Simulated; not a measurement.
# Au2Ho2, r2SCAN: a self-consistent calculation at fixed positions

Program: an electronic-structure code (development build), plane waves with its own PAW datasets. The cell matches entry 1510177 of the Crystallography Open Database, at 0.983 times its volume per atom.

## Input

Lengths are in Å, energies in eV and positions fractional. Keys for the starting density, mixing and convergence are left out.

```yaml
crystal:
  lattice:
    - [3.52030036, 0.0, 3.52030036]
    - [0.0, 3.52030036, 0.0]
    - [3.52030036, 0.0, -3.52030036]
  atoms:
    - { symbol: Au, position: [0.0, 0.0, 0.0] }
    - { symbol: Au, position: [0.5, 0.0, 0.5] }
    - { symbol: Ho, position: [0.0, 0.5, 0.5], spin: 4.0 }
    - { symbol: Ho, position: [0.5, 0.5, 0.0], spin: -4.0 }
kpoints:
  mp_grid: { grid: [4, 5, 4], shift: [0.5, 0.0, 0.5] }
magnetization:
  spin_polarized: true
scf:
  occupations: { method: fermi_dirac }
hamiltonian:
  pseudopotentials: { kind: paw }
  xc: r2scan
basis:
  ecutwfc: 500
```

## Result

- Free energy: -48994.8059 eV per cell, -12248.7015 eV per atom (its zero depends on the PAW datasets)
- Energy extrapolated to zero smearing: -48994.7244 eV per cell
- Valence electrons: 80
- k-points at the start of the run: 40 (the crystal's symmetry wasn't imposed)
- Spin: collinear
- Total spin moment of the cell: about 0.0 μB

Electrons near each atom are the smooth valence density's integral over a sphere (radii in Å: Au 1.40, Ho 1.40). The spheres may overlap, only waves up to 11 Å⁻¹ are summed, and the values aren't ionic charges. The spin moments are the program's own, from other spheres that don't overlap.

| Atom | Electrons | Spin moment, μB |
|---|---|---|
| Au 1 | 17.97 | 0.00 |
| Au 2 | 17.97 | 0.00 |
| Ho 3 | 18.83 | 3.81 |
| Ho 4 | 18.83 | -3.81 |

Long-wave Fourier components of the smooth valence density, as its integral over the cell times exp(-iG·r), in electrons:

| h k l | d, Å | Re | Im |
|---|---|---|---|
| 0 1 0 | 3.520 | -3.02 | 0.00 |
| 1 0 1 | 3.520 | -3.03 | 0.00 |
| 1 0 -1 | 3.520 | -3.03 | 0.00 |
| 0 0 2 | 2.489 | 42.5 | 0.00 |
| 1 1 1 | 2.489 | 42.5 | 0.00 |
| 1 1 -1 | 2.489 | 42.5 | 0.00 |
| 1 -1 1 | 2.489 | 42.5 | 0.00 |
| 1 -1 -1 | 2.489 | 42.5 | 0.00 |
| 2 0 0 | 2.489 | 42.5 | 0.00 |
| 0 1 2 | 2.032 | -4.88 | 0.00 |
| 0 1 -2 | 2.032 | -4.88 | 0.00 |
| 2 1 0 | 2.032 | -4.88 | 0.00 |
| 2 -1 0 | 2.032 | -4.88 | 0.00 |
| 0 2 0 | 1.760 | 26.7 | 0.00 |

This state isn't known to be the ground state. An open f shell has many self-consistent states, and a run often ends in a higher one.
